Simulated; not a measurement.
# K4O5Cs2Cr2, r2SCAN +U: a self-consistent calculation at fixed positions

Program: an electronic-structure code (development build), plane waves with its own PAW datasets. The cell is a known structure type with other elements put in, at an estimated volume. It was generated, and needn't be a real material.

## Input

Lengths are in Å, energies in eV and positions fractional. Keys for the starting density, mixing and convergence are left out.

```yaml
crystal:
  lattice:
    - [3.51076392, 5.65027411, 0.0]
    - [3.51076392, -5.65027411, 0.0]
    - [0.21330631, 0.0, -6.94182299]
  atoms:
    - { symbol: K, position: [0.7781, 0.2219, 0.0] }
    - { symbol: K, position: [0.2219, 0.7781, 0.0] }
    - { symbol: O, position: [0.5715, 0.8597, 0.7742] }
    - { symbol: O, position: [0.1403, 0.4285, 0.2258] }
    - { symbol: O, position: [0.4285, 0.1403, 0.2258] }
    - { symbol: O, position: [0.8597, 0.5715, 0.7742] }
    - { symbol: Cs, position: [0.3285, 0.3285, 0.8064] }
    - { symbol: Cs, position: [0.6715, 0.6715, 0.1936] }
    - { symbol: Cr, position: [0.1931, 0.1931, 0.3183] }
    - { symbol: Cr, position: [0.8069, 0.8069, 0.6817] }
    - { symbol: O, position: [0.0, 0.0, 0.5] }
    - { symbol: K, position: [0.2455, 0.7545, 0.5] }
    - { symbol: K, position: [0.7545, 0.2455, 0.5] }
kpoints:
  mp_grid: { grid: [3, 3, 3], shift: [0.0, 0.0, 0.5] }
magnetization:
  spin_polarized: false
scf:
  occupations: { method: fermi_dirac, width: 0.0744 }
  lower_state_search: "off"
hamiltonian:
  pseudopotentials: { kind: paw }
  xc: r2scan
  hubbard: { projectors: atomic, sites: [{ species: Cr, l: d, u_eff: 5.31 }] }
basis:
  ecutwfc: 500
```

## Result

- Free energy: -27141.8987 eV per cell, -2087.8384 eV per atom (its zero depends on the PAW datasets)
- Energy extrapolated to zero smearing: -27141.8182 eV per cell
- Valence electrons: 112
- k-points at the start of the run: 10
- Spin: not polarised

Electrons near each atom are the smooth valence density's integral over a sphere (radii in Å: K 1.40, O 0.95, Cs 1.40, Cr 1.40). The spheres may overlap, only waves up to 11 Å⁻¹ are summed, and the values aren't ionic charges.

| Atom | Electrons |
|---|---|
| K 1 | 7.90 |
| K 2 | 7.90 |
| O 3 | 5.63 |
| O 4 | 5.63 |
| O 5 | 5.63 |
| O 6 | 5.63 |
| Cs 7 | 6.71 |
| Cs 8 | 6.71 |
| Cr 9 | 14.21 |
| Cr 10 | 14.21 |
| O 11 | 5.75 |
| K 12 | 7.87 |
| K 13 | 7.87 |

Eigenvalues of the Hubbard occupation matrices (for one spin):

- Cr 9 3d: 0.30 0.36 0.63 0.64 0.91
- Cr 10 3d: 0.30 0.36 0.63 0.64 0.91

Long-wave Fourier components of the smooth valence density, as its integral over the cell times exp(-iG·r), in electrons:

| h k l | d, Å | Re | Im |
|---|---|---|---|
| 0 0 1 | 6.942 | -7.91 | 0.00 |
| 0 1 0 | 5.962 | 8.21 | 0.00 |
| 1 0 0 | 5.962 | 8.21 | 0.00 |
| 1 -1 0 | 5.650 | 9.14 | 0.00 |
| 0 1 1 | 4.582 | -32.7 | 0.00 |
| 1 0 1 | 4.582 | -32.7 | 0.00 |
| 0 1 -1 | 4.466 | 15.2 | 0.00 |
| 1 0 -1 | 4.466 | 15.2 | 0.00 |
| 1 -1 1 | 4.382 | -11.3 | 0.00 |
| 1 -1 -1 | 4.382 | -11.3 | 0.00 |
| 1 1 0 | 3.509 | -9.85 | 0.00 |
| 0 0 2 | 3.471 | -10.4 | 0.00 |
| 1 -2 0 | 3.319 | 5.79 | 0.00 |
| 2 -1 0 | 3.319 | 5.79 | 0.00 |

A later search on this cell and these settings reached a state 190 meV per atom lower, so the state above isn't the ground state.
